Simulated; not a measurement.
# C4K2Cu2, a composed functional: a self-consistent calculation at fixed positions

Program: an electronic-structure code (development build), plane waves with its own PAW datasets. The cell is strained, with displaced atoms. It was generated, and needn't be a real material.

## Input

Lengths are in Å, energies in eV and positions fractional. Keys for the starting density, mixing and convergence are left out.

```yaml
crystal:
  lattice:
    - [4.879385, 0.048224, -0.023558]
    - [0.048224, 4.932454, 0.016909]
    - [-0.036503, 0.026201, 7.59503]
  atoms:
    - { symbol: C, position: [0.120382, 0.489539, 0.498338] }
    - { symbol: C, position: [0.493831, 0.124156, 0.998708] }
    - { symbol: C, position: [0.878276, 0.492486, 0.503281] }
    - { symbol: C, position: [0.490489, 0.875573, 0.997912] }
    - { symbol: K, position: [0.003371, 0.006764, 0.250781] }
    - { symbol: K, position: [0.003458, 0.008113, 0.747761] }
    - { symbol: Cu, position: [0.498673, 0.500166, 0.996843] }
    - { symbol: Cu, position: [0.492061, 0.5017, 0.50676] }
kpoints:
  mp_grid: { grid: [4, 4, 3], shift: [0.0, 0.5, 0.0] }
magnetization:
  spin_polarized: false
scf:
  occupations: { method: fermi_dirac, width: 0.1248 }
  lower_state_search: "off"
hamiltonian:
  pseudopotentials: { kind: paw }
  xc: { exchange: rpbe, correlation: none }
basis:
  ecutwfc: 420
```

## Result

- Free energy: -17214.6683 eV per cell, -2151.8335 eV per atom (its zero depends on the PAW datasets)
- Energy extrapolated to zero smearing: -17214.6682 eV per cell
- Valence electrons: 72
- k-points at the start of the run: 24
- Spin: not polarised

Electrons near each atom are the smooth valence density's integral over a sphere (radii in Å: C 1.06, K 1.40, Cu 1.40). The spheres may overlap, only waves up to 11 Å⁻¹ are summed, and the values aren't ionic charges.

| Atom | Electrons |
|---|---|
| C 1 | 4.54 |
| C 2 | 4.39 |
| C 3 | 4.49 |
| C 4 | 4.39 |
| K 5 | 7.78 |
| K 6 | 7.79 |
| Cu 7 | 18.93 |
| Cu 8 | 18.95 |

Long-wave Fourier components of the smooth valence density, as its integral over the cell times exp(-iG·r), in electrons:

| h k l | d, Å | Re | Im |
|---|---|---|---|
| 0 0 1 | 7.595 | -0.14 | 1.24 |
| 0 1 0 | 4.932 | -22.2 | -0.83 |
| 1 0 0 | 4.878 | -22.1 | -1.60 |
| 0 1 1 | 4.149 | 10.6 | -0.79 |
| 0 1 -1 | 4.123 | 10.5 | 1.21 |
| 1 0 -1 | 4.123 | -10.8 | 1.40 |
| 1 0 1 | 4.087 | -10.8 | -0.69 |
| 0 0 2 | 3.797 | 31.4 | -0.76 |
| 1 1 0 | 3.503 | 34.4 | -0.48 |
| 1 -1 0 | 3.435 | 34.2 | 1.38 |
| 1 1 -1 | 3.183 | -0.01 | -1.29 |
| 1 1 1 | 3.179 | 0.17 | 0.44 |
| 1 -1 -1 | 3.143 | -0.01 | -1.98 |
| 1 -1 1 | 3.116 | -0.08 | -0.26 |

This state isn't known to be the ground state.
